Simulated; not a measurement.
# BeCs, PBE: a self-consistent calculation at fixed positions

Program: an electronic-structure code (development build), plane waves with its own PAW datasets. The cell is a crystal's, with a point defect. It was generated, and needn't be a real material.

## Input

Lengths are in Å, energies in eV and positions fractional. Keys for the starting density, mixing and convergence are left out.

```yaml
crystal:
  lattice:
    - [3.71773, -0.034113, 0.020222]
    - [-0.034113, 3.726582, 0.022237]
    - [0.020222, 0.022237, 3.670799]
  atoms:
    - { symbol: Be, position: [0.017634, 0.983548, 0.007884] }
    - { symbol: Cs, position: [0.5497, 0.473855, 0.531541] }
kpoints:
  mp_grid: { grid: [5, 5, 5], shift: [0.5, 0.0, 0.5] }
magnetization:
  spin_polarized: false
scf:
  occupations: { method: fermi_dirac, width: 0.0175 }
  lower_state_search: "off"
hamiltonian:
  pseudopotentials: { kind: paw }
  xc: pbe
basis:
  ecutwfc: 420
```

## Result

- Free energy: -5760.3483 eV per cell, -2880.1741 eV per atom (its zero depends on the PAW datasets)
- Energy extrapolated to zero smearing: -5760.3476 eV per cell
- Valence electrons: 11
- k-points at the start of the run: 63
- Spin: not polarised

Electrons near each atom are the smooth valence density's integral over a sphere (radii in Å: Be 1.31, Cs 1.40). The spheres may overlap, only waves up to 11 Å⁻¹ are summed, and the values aren't ionic charges.

| Atom | Electrons |
|---|---|
| Be 1 | 1.38 |
| Cs 2 | 6.76 |

Long-wave Fourier components of the smooth valence density, as its integral over the cell times exp(-iG·r), in electrons:

| h k l | d, Å | Re | Im |
|---|---|---|---|
| 0 1 0 | 3.726 | -3.35 | -0.60 |
| 1 0 0 | 3.717 | -3.17 | 1.19 |
| 0 0 1 | 3.670 | -3.24 | 0.77 |
| 1 -1 0 | 2.656 | 2.23 | -1.06 |
| 0 1 1 | 2.631 | 2.41 | -0.06 |
| 1 0 1 | 2.626 | 2.13 | -1.08 |
| 1 1 0 | 2.608 | 2.33 | -0.31 |
| 0 1 -1 | 2.599 | 2.19 | 0.77 |
| 1 0 -1 | 2.597 | 2.31 | -0.25 |
| 1 -1 -1 | 2.152 | -0.94 | 0.28 |
| 1 -1 1 | 2.151 | -0.75 | 0.63 |
| 1 1 1 | 2.142 | -0.90 | 0.34 |
| 1 1 -1 | 2.110 | -0.88 | -0.04 |
| 0 2 0 | 1.863 | 0.22 | 0.08 |

This state isn't known to be the ground state.
